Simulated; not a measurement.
# CaB6, r2SCAN: a self-consistent calculation at fixed positions

Program: an electronic-structure code (development build), plane waves with its own PAW datasets. The cell is strained, with displaced atoms. It was generated, and needn't be a real material.

## Input

Lengths are in Å, energies in eV and positions fractional. Keys for the starting density, mixing and convergence are left out.

```yaml
crystal:
  lattice:
    - [4.099631, -0.061505, -0.076166]
    - [-0.061505, 4.085717, 0.031656]
    - [-0.076166, 0.031656, 4.226971]
  atoms:
    - { symbol: Ca, position: [0.493906, 0.518162, 0.507806] }
    - { symbol: B, position: [0.011046, 0.990702, 0.319129] }
    - { symbol: B, position: [0.017731, 0.019433, 0.742271] }
    - { symbol: B, position: [0.327655, 0.936778, 0.996088] }
    - { symbol: B, position: [0.640258, 0.020934, 0.015562] }
    - { symbol: B, position: [0.968603, 0.3199, 0.936412] }
    - { symbol: B, position: [0.985879, 0.712534, 0.990588] }
kpoints:
  mp_grid: { grid: [5, 5, 4], shift: [0.0, 0.0, 0.0] }
magnetization:
  spin_polarized: false
scf:
  occupations: { method: fermi_dirac }
  lower_state_search: "off"
hamiltonian:
  pseudopotentials: { kind: paw }
  xc: r2scan
basis:
  ecutwfc: 500
```

## Result

- Free energy: -2759.9281 eV per cell, -394.2754 eV per atom (its zero depends on the PAW datasets)
- Energy extrapolated to zero smearing: -2759.9168 eV per cell
- Valence electrons: 28
- k-points at the start of the run: 51
- Spin: not polarised

Electrons near each atom are the smooth valence density's integral over a sphere (radii in Å: Ca 1.40, B 1.15). The spheres may overlap, only waves up to 11 Å⁻¹ are summed, and the values aren't ionic charges.

| Atom | Electrons |
|---|---|
| Ca 1 | 8.39 |
| B 2 | 3.01 |
| B 3 | 3.81 |
| B 4 | 3.89 |
| B 5 | 3.61 |
| B 6 | 3.48 |
| B 7 | 3.70 |

Long-wave Fourier components of the smooth valence density, as its integral over the cell times exp(-iG·r), in electrons:

| h k l | d, Å | Re | Im |
|---|---|---|---|
| 0 0 1 | 4.224 | 0.10 | 1.37 |
| 1 0 0 | 4.096 | -1.13 | -0.30 |
| 0 1 0 | 4.084 | -0.34 | 1.32 |
| 1 0 -1 | 2.995 | 5.86 | -0.21 |
| 0 1 1 | 2.958 | 7.21 | -0.52 |
| 1 -1 0 | 2.936 | 4.96 | 0.44 |
| 0 1 -1 | 2.915 | 5.93 | 0.37 |
| 1 0 1 | 2.889 | 5.82 | 1.09 |
| 1 1 0 | 2.850 | 6.16 | -1.04 |
| 1 -1 -1 | 2.453 | -7.03 | -1.14 |
| 1 1 -1 | 2.380 | -6.73 | -0.07 |
| 1 -1 1 | 2.371 | -7.31 | -0.63 |
| 1 1 1 | 2.346 | -5.28 | 0.53 |
| 0 0 2 | 2.112 | 5.17 | 0.57 |

This state isn't known to be the ground state.
